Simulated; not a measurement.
# Be4C2, r2SCAN: a self-consistent calculation at fixed positions

Program: an electronic-structure code (development build), plane waves with its own PAW datasets. The cell is strained, with displaced atoms. It was generated, and needn't be a real material. It carries a charge of -1 e.

## Input

Lengths are in Å, energies in eV and positions fractional. Keys for the starting density, mixing and convergence are left out.

```yaml
crystal:
  lattice:
    - [-2.064086, -0.041257, 2.097451]
    - [2.189629, 0.025362, 2.222993]
    - [0.066619, 4.431386, -0.015896]
  atoms:
    - { symbol: Be, position: [0.985145, 0.514291, 0.278342] }
    - { symbol: Be, position: [0.496729, 0.022064, 0.748228] }
    - { symbol: Be, position: [0.988156, 0.491665, 0.738569] }
    - { symbol: Be, position: [0.513939, 0.011282, 0.284267] }
    - { symbol: C, position: [0.019393, 0.015243, 0.037199] }
    - { symbol: C, position: [0.520099, 0.498256, 0.521061] }
kpoints:
  mp_grid: { grid: [6, 6, 4], shift: [0.5, 0.5, 0.5] }
magnetization:
  spin_polarized: true
scf:
  occupations: { method: fermi_dirac, width: 0.0171 }
hamiltonian:
  pseudopotentials: { kind: paw }
  xc: r2scan
total_charge: -1
basis:
  ecutwfc: 500
```

## Result

- Free energy: -865.0936 eV per cell, -144.1823 eV per atom (its zero depends on the PAW datasets)
- Energy extrapolated to zero smearing: -865.0931 eV per cell
- Valence electrons: 17
- k-points at the start of the run: 72
- Spin: collinear, with every site's spin moment under 0.01 μB

Electrons near each atom are the smooth valence density's integral over a sphere (radii in Å: Be 1.31, C 1.06). The spheres may overlap, only waves up to 11 Å⁻¹ are summed, and the values aren't ionic charges.

| Atom | Electrons |
|---|---|
| Be 1 | 3.45 |
| Be 2 | 3.27 |
| Be 3 | 3.43 |
| Be 4 | 3.47 |
| C 5 | 4.22 |
| C 6 | 4.44 |

Long-wave Fourier components of the smooth valence density, as the integral over the cell of the density times exp(-iG·r), in electrons:

| h k l | d, Å | Re | Im |
|---|---|---|---|
| 0 0 1 | 4.430 | -0.65 | -0.29 |
| 0 1 0 | 3.120 | 0.06 | -0.42 |
| 1 0 0 | 2.942 | 0.05 | 0.17 |
| 0 1 1 | 2.571 | 4.12 | -0.93 |
| 0 1 -1 | 2.531 | 3.91 | 0.59 |
| 1 0 -1 | 2.482 | 3.84 | 0.20 |
| 1 0 1 | 2.420 | 3.59 | -1.18 |
| 0 0 2 | 2.215 | 2.33 | -1.16 |
| 1 1 0 | 2.157 | 2.43 | -0.54 |
| 1 -1 0 | 2.123 | 2.42 | -0.37 |
| 1 1 -1 | 1.946 | -0.03 | -0.02 |
| 1 -1 -1 | 1.938 | -0.06 | 0.27 |
| 1 1 1 | 1.933 | -0.08 | -0.18 |
| 1 -1 1 | 1.892 | 0.00 | 0.08 |

This state isn't known to be the ground state.
